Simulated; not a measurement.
# Ru2Ge2Nd, PBE: a self-consistent calculation at fixed positions

Program: an electronic-structure code (development build), plane waves with its own PAW datasets. The cell matches entry 1540157 of the Crystallography Open Database, at 1.025 times its volume per atom.

## Input

Lengths are in Å, energies in eV and positions fractional. Keys for the starting density, mixing and convergence are left out.

```yaml
crystal:
  lattice:
    - [0.0, 4.29965, 0.0]
    - [4.29965, 0.0, 0.0]
    - [2.149825, 2.149825, -4.999453]
  atoms:
    - { symbol: Ru, position: [0.75, 0.25, 0.5] }
    - { symbol: Ru, position: [0.25, 0.75, 0.5] }
    - { symbol: Ge, position: [0.38, 0.38, 0.24] }
    - { symbol: Ge, position: [0.62, 0.62, 0.76] }
    - { symbol: Nd, position: [0.0, 0.0, 0.0] }
kpoints:
  mp_grid: { grid: [5, 5, 4], shift: [0.5, 0.5, 0.5] }
magnetization:
  spin_polarized: false
scf:
  occupations: { method: fermi_dirac, width: 0.0246 }
  lower_state_search: "off"
hamiltonian:
  pseudopotentials: { kind: paw }
  xc: pbe
basis:
  ecutwfc: 420
```

## Result

- Free energy: -27679.4304 eV per cell, -5535.8861 eV per atom (its zero depends on the PAW datasets)
- Energy extrapolated to zero smearing: -27679.4089 eV per cell
- Valence electrons: 74
- k-points at the start of the run: 30
- Spin: not polarised

Electrons near each atom are the smooth valence density's integral over a sphere (radii in Å: Ru 1.40, Ge 1.40, Nd 1.40). The spheres may overlap, only waves up to 11 Å⁻¹ are summed, and the values aren't ionic charges.

| Atom | Electrons |
|---|---|
| Ru 1 | 15.23 |
| Ru 2 | 15.23 |
| Ge 3 | 13.39 |
| Ge 4 | 13.39 |
| Nd 5 | 11.46 |

Long-wave Fourier components of the smooth valence density, as its integral over the cell times exp(-iG·r), in electrons:

| h k l | d, Å | Re | Im |
|---|---|---|---|
| 0 0 1 | 5.000 | -14.7 | 0.00 |
| 0 1 0 | 3.950 | -7.43 | 0.00 |
| 0 1 1 | 3.950 | -7.43 | 0.00 |
| 1 0 0 | 3.950 | -7.43 | 0.00 |
| 1 0 1 | 3.950 | -7.43 | 0.00 |
| 1 1 1 | 3.040 | 6.52 | 0.00 |
| 1 -1 0 | 3.040 | 6.52 | 0.00 |
| 0 1 2 | 2.634 | 16.8 | 0.00 |
| 0 1 -1 | 2.634 | 16.8 | 0.00 |
| 1 0 2 | 2.634 | 16.8 | 0.00 |
| 1 0 -1 | 2.634 | 16.8 | 0.00 |
| 1 1 0 | 2.598 | 23.0 | 0.00 |
| 1 1 2 | 2.598 | 23.0 | 0.00 |
| 1 -1 1 | 2.598 | 23.0 | 0.00 |

This state isn't known to be the ground state.
